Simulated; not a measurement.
# Y10Si6, LDA: a self-consistent calculation at fixed positions

Program: an electronic-structure code (development build), plane waves with its own PAW datasets. The cell is a known structure type with other elements put in, at an estimated volume. It was generated, and needn't be a real material.

## Input

Lengths are in Å, energies in eV and positions fractional. Keys for the starting density, mixing and convergence are left out.

```yaml
crystal:
  lattice:
    - [8.431575, 0.0, 0.0]
    - [-4.215787, 7.301961, 0.0]
    - [0.0, 0.0, 5.872789]
  atoms:
    - { symbol: "Y", position: [0.25, 0.0, 0.25] }
    - { symbol: "Y", position: [0.25, 0.25, 0.75] }
    - { symbol: "Y", position: [0.0, 0.25, 0.25] }
    - { symbol: "Y", position: [0.75, 0.0, 0.75] }
    - { symbol: "Y", position: [0.75, 0.75, 0.25] }
    - { symbol: "Y", position: [0.0, 0.75, 0.75] }
    - { symbol: Si, position: [0.61, 0.0, 0.25] }
    - { symbol: Si, position: [0.61, 0.61, 0.75] }
    - { symbol: Si, position: [0.0, 0.61, 0.25] }
    - { symbol: Si, position: [0.39, 0.0, 0.75] }
    - { symbol: Si, position: [0.39, 0.39, 0.25] }
    - { symbol: Si, position: [0.0, 0.39, 0.75] }
    - { symbol: "Y", position: [0.3333, 0.6667, 0.0] }
    - { symbol: "Y", position: [0.6666, 0.3333, 0.5] }
    - { symbol: "Y", position: [0.6667, 0.3333, 0.0] }
    - { symbol: "Y", position: [0.3334, 0.6667, 0.5] }
kpoints:
  mp_grid: { grid: [3, 3, 3], shift: [0.0, 0.0, 0.0] }
magnetization:
  spin_polarized: false
scf:
  occupations: { method: fermi_dirac }
  lower_state_search: "off"
hamiltonian:
  pseudopotentials: { kind: paw }
  xc: lda
basis:
  ecutwfc: 420
```

## Result

- Free energy: -41119.4309 eV per cell, -2569.9644 eV per atom (its zero depends on the PAW datasets)
- Energy extrapolated to zero smearing: -41119.2004 eV per cell
- Valence electrons: 134
- k-points at the start of the run: 10
- Spin: not polarised

Electrons near each atom are the smooth valence density's integral over a sphere (radii in Å: Y 1.40, Si 1.40). The spheres may overlap, only waves up to 11 Å⁻¹ are summed, and the values aren't ionic charges.

| Atom | Electrons |
|---|---|
| Y 1 | 8.93 |
| Y 2 | 8.93 |
| Y 3 | 8.93 |
| Y 4 | 8.93 |
| Y 5 | 8.93 |
| Y 6 | 8.93 |
| Si 7 | 3.38 |
| Si 8 | 3.38 |
| Si 9 | 3.38 |
| Si 10 | 3.38 |
| Si 11 | 3.38 |
| Si 12 | 3.38 |
| Y 13 | 9.09 |
| Y 14 | 9.09 |
| Y 15 | 9.09 |
| Y 16 | 9.09 |

Long-wave Fourier components of the smooth valence density, as its integral over the cell times exp(-iG·r), in electrons:

| h k l | d, Å | Re | Im |
|---|---|---|---|
| 0 1 0 | 7.302 | -3.59 | 0.00 |
| 1 0 0 | 7.302 | -3.60 | 0.00 |
| 1 -1 0 | 7.302 | -3.60 | 0.00 |
| 1 -2 0 | 4.216 | 8.61 | 0.00 |
| 1 1 0 | 4.216 | 8.61 | 0.00 |
| 2 -1 0 | 4.216 | 8.61 | 0.00 |
| 0 2 0 | 3.651 | -21.0 | 0.00 |
| 2 0 0 | 3.651 | -21.0 | 0.00 |
| 2 -2 0 | 3.651 | -21.0 | 0.00 |
| 1 1 1 | 3.425 | -17.0 | 0.00 |
| 1 1 -1 | 3.425 | 17.0 | 0.00 |
| 1 -2 1 | 3.425 | -17.0 | 0.00 |
| 1 -2 -1 | 3.425 | 17.0 | 0.00 |
| 2 -1 1 | 3.425 | 17.0 | 0.00 |

This state isn't known to be the ground state.
